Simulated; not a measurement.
# Si2Au2Sm2, PBE: a self-consistent calculation at fixed positions

Program: an electronic-structure code (development build), plane waves with its own PAW datasets. The cell is a known structure type with other elements put in, at an estimated volume. It was generated, and needn't be a real material.

## Input

Lengths are in Å, energies in eV and positions fractional. Keys for the starting density, mixing and convergence are left out.

```yaml
crystal:
  lattice:
    - [2.21132629, 3.83012686, 0.0]
    - [-2.21132629, 3.83012686, 0.0]
    - [0.0, 0.0, 7.32956794]
  atoms:
    - { symbol: Si, position: [0.3333, 0.3334, 0.825] }
    - { symbol: Si, position: [0.6666, 0.6667, 0.325] }
    - { symbol: Au, position: [0.3333, 0.3334, 0.25] }
    - { symbol: Au, position: [0.6666, 0.6667, 0.75] }
    - { symbol: Sm, position: [0.0, 0.0, 0.0341] }
    - { symbol: Sm, position: [0.0, 0.0, 0.5341] }
kpoints:
  mp_grid: { grid: [5, 5, 3], shift: [0.0, 0.0, 0.0] }
magnetization:
  spin_polarized: true
scf:
  occupations: { method: fermi_dirac }
hamiltonian:
  pseudopotentials: { kind: paw }
  xc: pbe
basis:
  ecutwfc: 420
```

## Result

- Free energy: -44063.4286 eV per cell, -7343.9048 eV per atom (its zero depends on the PAW datasets)
- Energy extrapolated to zero smearing: -44063.1935 eV per cell
- Valence electrons: 78
- k-points at the start of the run: 38 (the crystal's symmetry wasn't imposed)
- Spin: collinear
- Total spin moment of the cell: about 0.0 μB

Electrons near each atom are the smooth valence density's integral over a sphere (radii in Å: Si 1.40, Au 1.40, Sm 1.40). The spheres may overlap, only waves up to 11 Å⁻¹ are summed, and the values aren't ionic charges. The spin moments are the program's own, from other spheres that don't overlap.

| Atom | Electrons | Spin moment, μB |
|---|---|---|
| Si 1 | 3.36 | 0.00 |
| Si 2 | 3.36 | 0.00 |
| Au 3 | 18.00 | 0.00 |
| Au 4 | 18.00 | 0.00 |
| Sm 5 | 13.80 | 5.44 |
| Sm 6 | 13.80 | -5.44 |

Long-wave Fourier components of the smooth valence density, as the integral over the cell of the density times exp(-iG·r), in electrons:

| h k l | d, Å | Re | Im |
|---|---|---|---|
| 0 1 0 | 3.830 | 5.44 | 0.01 |
| 1 0 0 | 3.830 | 5.44 | -0.01 |
| 1 1 0 | 3.830 | 5.45 | 0.00 |
| 0 0 2 | 3.665 | -10.4 | -5.78 |
| 0 1 1 | 3.395 | -20.1 | -1.20 |
| 0 1 -1 | 3.395 | 20.1 | -1.21 |
| 1 0 1 | 3.395 | -20.1 | -1.21 |
| 1 0 -1 | 3.395 | 20.1 | -1.20 |
| 1 1 1 | 3.395 | 20.1 | 1.20 |
| 1 1 -1 | 3.395 | -20.1 | 1.20 |
| 0 1 2 | 2.648 | 24.6 | -6.93 |
| 0 1 -2 | 2.648 | 24.6 | 6.92 |
| 1 0 2 | 2.648 | 24.6 | -6.92 |
| 1 0 -2 | 2.648 | 24.6 | 6.93 |

This state isn't known to be the ground state. An open f shell has many self-consistent states, and a run often ends in a higher one.
